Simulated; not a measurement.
# Rb4Se4Ti2, r2SCAN +U: a self-consistent calculation at fixed positions

Program: an electronic-structure code (development build), plane waves with its own PAW datasets. The cell is a known structure type with other elements put in, at an estimated volume. It was generated, and needn't be a real material.

## Input

Lengths are in Å, energies in eV and positions fractional. Keys for the starting density, mixing and convergence are left out.

```yaml
crystal:
  lattice:
    - [0.0, 0.0, 6.633797]
    - [7.418874, 0.0, 0.0]
    - [3.709437, 6.917858, -3.316899]
  atoms:
    - { symbol: Rb, position: [0.14753, 0.19177, 0.29506] }
    - { symbol: Rb, position: [0.85247, 0.80823, 0.70494] }
    - { symbol: Rb, position: [0.35247, 0.48683, 0.70494] }
    - { symbol: Rb, position: [0.64753, 0.51317, 0.29506] }
    - { symbol: Se, position: [0.89752, 0.29268, 0.79504] }
    - { symbol: Se, position: [0.10248, 0.70732, 0.20496] }
    - { symbol: Se, position: [0.60248, 0.08772, 0.20496] }
    - { symbol: Se, position: [0.39752, 0.91228, 0.79504] }
    - { symbol: Ti, position: [0.25, 0.0, 0.0], spin: 1.0 }
    - { symbol: Ti, position: [0.75, 0.0, 0.0], spin: 1.0 }
kpoints:
  mp_grid: { grid: [3, 3, 3], shift: [0.0, 0.0, 0.5] }
magnetization:
  spin_polarized: true
scf:
  occupations: { method: fermi_dirac, width: 0.0363 }
hamiltonian:
  pseudopotentials: { kind: paw }
  xc: r2scan
  hubbard:
    projectors: all-electron-ortho-atomic
    sites: [{ species: Ti, l: d, u_eff: 4.63 }]
    double_counting: amf
basis:
  ecutwfc: 500
```

## Result

- Free energy: -40049.7234 eV per cell, -4004.9723 eV per atom (its zero depends on the PAW datasets)
- Energy extrapolated to zero smearing: -40049.7234 eV per cell
- Valence electrons: 124
- k-points at the start of the run: 8
- Spin: collinear, with every site's spin moment under 0.01 μB

Electrons near each atom are the smooth valence density's integral over a sphere (radii in Å: Rb 1.40, Se 1.40, Ti 1.40). The spheres may overlap, only waves up to 11 Å⁻¹ are summed, and the values aren't ionic charges.

| Atom | Electrons |
|---|---|
| Rb 1 | 7.45 |
| Rb 2 | 7.45 |
| Rb 3 | 7.45 |
| Rb 4 | 7.45 |
| Se 5 | 15.13 |
| Se 6 | 15.13 |
| Se 7 | 15.13 |
| Se 8 | 15.13 |
| Ti 9 | 10.83 |
| Ti 10 | 10.83 |

Long-wave Fourier components of the smooth valence density, as its integral over the cell times exp(-iG·r), in electrons:

| h k l | d, Å | Re | Im |
|---|---|---|---|
| 0 0 1 | 6.918 | 29.7 | 0.00 |
| 0 1 0 | 6.538 | 29.1 | 0.00 |
| 0 1 1 | 6.538 | 29.1 | 0.00 |
| 1 1 1 | 4.023 | 28.0 | 0.00 |
| 1 1 -1 | 4.023 | -28.0 | 0.00 |
| 1 -1 0 | 4.023 | -28.0 | 0.00 |
| 1 -1 -2 | 4.023 | 28.0 | 0.00 |
| 0 1 2 | 3.917 | 21.5 | 0.00 |
| 0 1 -1 | 3.917 | 21.5 | 0.00 |
| 0 2 1 | 3.709 | -28.6 | 0.00 |
| 0 0 2 | 3.459 | -40.7 | 0.00 |
| 2 0 -1 | 3.317 | 49.8 | 0.00 |
| 0 2 0 | 3.269 | 8.33 | 0.00 |
| 0 2 2 | 3.269 | 8.33 | 0.00 |

This state isn't known to be the ground state.
